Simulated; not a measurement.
# Se4Na4K4, PBE: a self-consistent calculation at fixed positions

Program: an electronic-structure code (development build), plane waves with its own PAW datasets. The cell is strained, with displaced atoms. It was generated, and needn't be a real material.

## Input

Lengths are in Å, energies in eV and positions fractional. Keys for the starting density, mixing and convergence are left out.

```yaml
crystal:
  lattice:
    - [8.164587, 0.066085, 0.007568]
    - [0.03948, 4.792029, 0.030597]
    - [0.00812, 0.05495, 8.464612]
  atoms:
    - { symbol: Se, position: [0.248694, 0.232427, 0.400602] }
    - { symbol: Se, position: [0.284851, 0.751179, 0.89527] }
    - { symbol: Se, position: [0.698894, 0.24356, 0.104916] }
    - { symbol: Se, position: [0.771625, 0.772047, 0.608942] }
    - { symbol: Na, position: [0.359744, 0.238335, 0.076494] }
    - { symbol: Na, position: [0.153268, 0.753851, 0.573544] }
    - { symbol: Na, position: [0.825073, 0.255146, 0.421327] }
    - { symbol: Na, position: [0.65075, 0.780928, 0.924328] }
    - { symbol: K, position: [0.495113, 0.222435, 0.689074] }
    - { symbol: K, position: [0.018888, 0.764386, 0.190535] }
    - { symbol: K, position: [0.974331, 0.283038, 0.827645] }
    - { symbol: K, position: [0.502558, 0.78039, 0.320441] }
kpoints:
  mp_grid: { grid: [3, 4, 2], shift: [0.0, 0.0, 0.5] }
magnetization:
  spin_polarized: false
scf:
  occupations: { method: fermi_dirac }
  lower_state_search: "off"
hamiltonian:
  pseudopotentials: { kind: paw }
  xc: pbe
basis:
  ecutwfc: 420
```

## Result

- Free energy: -33985.9444 eV per cell, -2832.1620 eV per atom (its zero depends on the PAW datasets)
- Energy extrapolated to zero smearing: -33985.9444 eV per cell
- Valence electrons: 136
- k-points at the start of the run: 12
- Spin: not polarised

Electrons near each atom are the smooth valence density's integral over a sphere (radii in Å: Se 1.40, Na 1.40, K 1.40). The spheres may overlap, only waves up to 11 Å⁻¹ are summed, and the values aren't ionic charges.

| Atom | Electrons |
|---|---|
| Se 1 | 15.04 |
| Se 2 | 15.02 |
| Se 3 | 15.06 |
| Se 4 | 15.04 |
| Na 5 | 8.34 |
| Na 6 | 8.29 |
| Na 7 | 8.28 |
| Na 8 | 8.34 |
| K 9 | 7.87 |
| K 10 | 7.83 |
| K 11 | 7.84 |
| K 12 | 7.87 |

Long-wave Fourier components of the smooth valence density, as the integral over the cell of the density times exp(-iG·r), in electrons:

| h k l | d, Å | Re | Im |
|---|---|---|---|
| 0 0 1 | 8.464 | 0.20 | 0.26 |
| 1 0 0 | 8.164 | -7.81 | 0.55 |
| 1 0 1 | 5.881 | -13.3 | 2.54 |
| 1 0 -1 | 5.871 | -10.3 | -1.56 |
| 0 1 0 | 4.791 | 7.79 | -0.07 |
| 0 0 2 | 4.232 | 13.6 | 1.29 |
| 0 1 1 | 4.193 | -24.3 | -1.77 |
| 1 1 0 | 4.162 | -2.28 | 5.27 |
| 0 1 -1 | 4.147 | 21.0 | 0.51 |
| 1 -1 0 | 4.103 | -5.96 | -3.54 |
| 2 0 0 | 4.082 | -33.8 | 1.00 |
| 1 0 2 | 3.760 | 24.9 | -1.57 |
| 1 0 -2 | 3.755 | -28.1 | -1.14 |
| 1 1 1 | 3.753 | 18.9 | -2.01 |

This state isn't known to be the ground state.
